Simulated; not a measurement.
# Sb8Br8S8, r2SCAN: a self-consistent calculation at fixed positions

Program: an electronic-structure code (development build), plane waves with its own PAW datasets. The cell is a crystal's, with a point defect. It was generated, and needn't be a real material.

## Input

Lengths are in Å, energies in eV and positions fractional. Keys for the starting density, mixing and convergence are left out.

```yaml
crystal:
  lattice:
    - [8.416674, -0.113653, 0.012326]
    - [-0.12878, 9.877385, 3.84622]
    - [0.011849, -0.095785, 7.928647]
  atoms:
    - { symbol: Sb, position: [0.129015, 0.140667, 0.05051] }
    - { symbol: Sb, position: [0.14581, 0.144403, 0.537904] }
    - { symbol: Sb, position: [0.868389, 0.873692, 0.378784] }
    - { symbol: Sb, position: [0.842532, 0.845362, 0.914585] }
    - { symbol: Sb, position: [0.61186, 0.362541, 0.484796] }
    - { symbol: Sb, position: [0.617588, 0.379049, 0.904387] }
    - { symbol: Sb, position: [0.337503, 0.650895, 0.040876] }
    - { symbol: Sb, position: [0.373634, 0.590127, 0.570929] }
    - { symbol: Br, position: [0.52242, 0.841581, 0.181674] }
    - { symbol: Br, position: [0.519035, 0.81444, 0.685468] }
    - { symbol: Br, position: [0.479863, 0.135928, 0.317205] }
    - { symbol: Br, position: [0.486584, 0.183716, 0.755775] }
    - { symbol: Br, position: [0.036663, 0.67892, 0.282053] }
    - { symbol: Br, position: [0.985714, 0.705032, 0.752317] }
    - { symbol: S, position: [0.955386, 0.328673, 0.221562] }
    - { symbol: Br, position: [0.950238, 0.344694, 0.672577] }
    - { symbol: S, position: [0.843159, 0.060751, 0.063699] }
    - { symbol: S, position: [0.817803, 0.055492, 0.592987] }
    - { symbol: S, position: [0.174456, 0.957877, 0.415754] }
    - { symbol: Br, position: [0.189891, 0.969908, 0.865153] }
    - { symbol: S, position: [0.341467, 0.476734, 0.393585] }
    - { symbol: S, position: [0.38288, 0.479016, 0.847198] }
    - { symbol: S, position: [0.643191, 0.544595, 0.134161] }
    - { symbol: S, position: [0.643345, 0.546873, 0.615589] }
kpoints:
  mp_grid: { grid: [2, 2, 3], shift: [0.5, 0.5, 0.5] }
magnetization:
  spin_polarized: false
scf:
  occupations: { method: fermi_dirac }
  lower_state_search: "off"
hamiltonian:
  pseudopotentials: { kind: paw }
  xc: r2scan
basis:
  ecutwfc: 500
```

## Result

- Free energy: -81583.8935 eV per cell, -3399.3289 eV per atom (its zero depends on the PAW datasets)
- Energy extrapolated to zero smearing: -81583.8780 eV per cell
- Valence electrons: 224
- k-points at the start of the run: 6
- Spin: not polarised

Electrons near each atom are the smooth valence density's integral over a sphere (radii in Å: Sb 1.40, Br 1.40, S 1.32). The spheres may overlap, only waves up to 11 Å⁻¹ are summed, and the values aren't ionic charges.

| Atom | Electrons |
|---|---|
| Sb 1 | 12.77 |
| Sb 2 | 12.82 |
| Sb 3 | 12.77 |
| Sb 4 | 12.73 |
| Sb 5 | 12.95 |
| Sb 6 | 13.13 |
| Sb 7 | 12.67 |
| Sb 8 | 13.72 |
| Br 9 | 6.00 |
| Br 10 | 6.03 |
| Br 11 | 6.01 |
| Br 12 | 6.16 |
| Br 13 | 6.03 |
| Br 14 | 6.10 |
| S 15 | 4.98 |
| Br 16 | 6.02 |
| S 17 | 5.23 |
| S 18 | 5.08 |
| S 19 | 5.18 |
| Br 20 | 6.16 |
| S 21 | 5.57 |
| S 22 | 5.87 |
| S 23 | 5.12 |
| S 24 | 5.59 |

Long-wave Fourier components of the smooth valence density, as the integral over the cell of the density times exp(-iG·r), in electrons:

| h k l | d, Å | Re | Im |
|---|---|---|---|
| 0 1 0 | 9.920 | -1.56 | 0.81 |
| 1 0 0 | 8.414 | -7.69 | -0.47 |
| 0 0 1 | 7.423 | -6.81 | 9.16 |
| 0 1 1 | 7.301 | 9.28 | 0.52 |
| 1 -1 0 | 6.504 | 47.1 | -1.80 |
| 1 1 0 | 6.333 | 43.6 | 2.51 |
| 1 0 1 | 5.601 | 0.78 | -8.79 |
| 1 -1 -1 | 5.536 | -8.65 | -0.07 |
| 1 0 -1 | 5.532 | 6.74 | 11.8 |
| 1 1 1 | 5.494 | -0.90 | 3.89 |
| 0 1 -1 | 5.139 | 0.34 | 19.0 |
| 0 2 1 | 5.019 | -12.4 | -1.60 |
| 0 2 0 | 4.960 | -0.24 | -1.48 |
| 1 -1 1 | 4.431 | 3.79 | 7.44 |

This state isn't known to be the ground state.
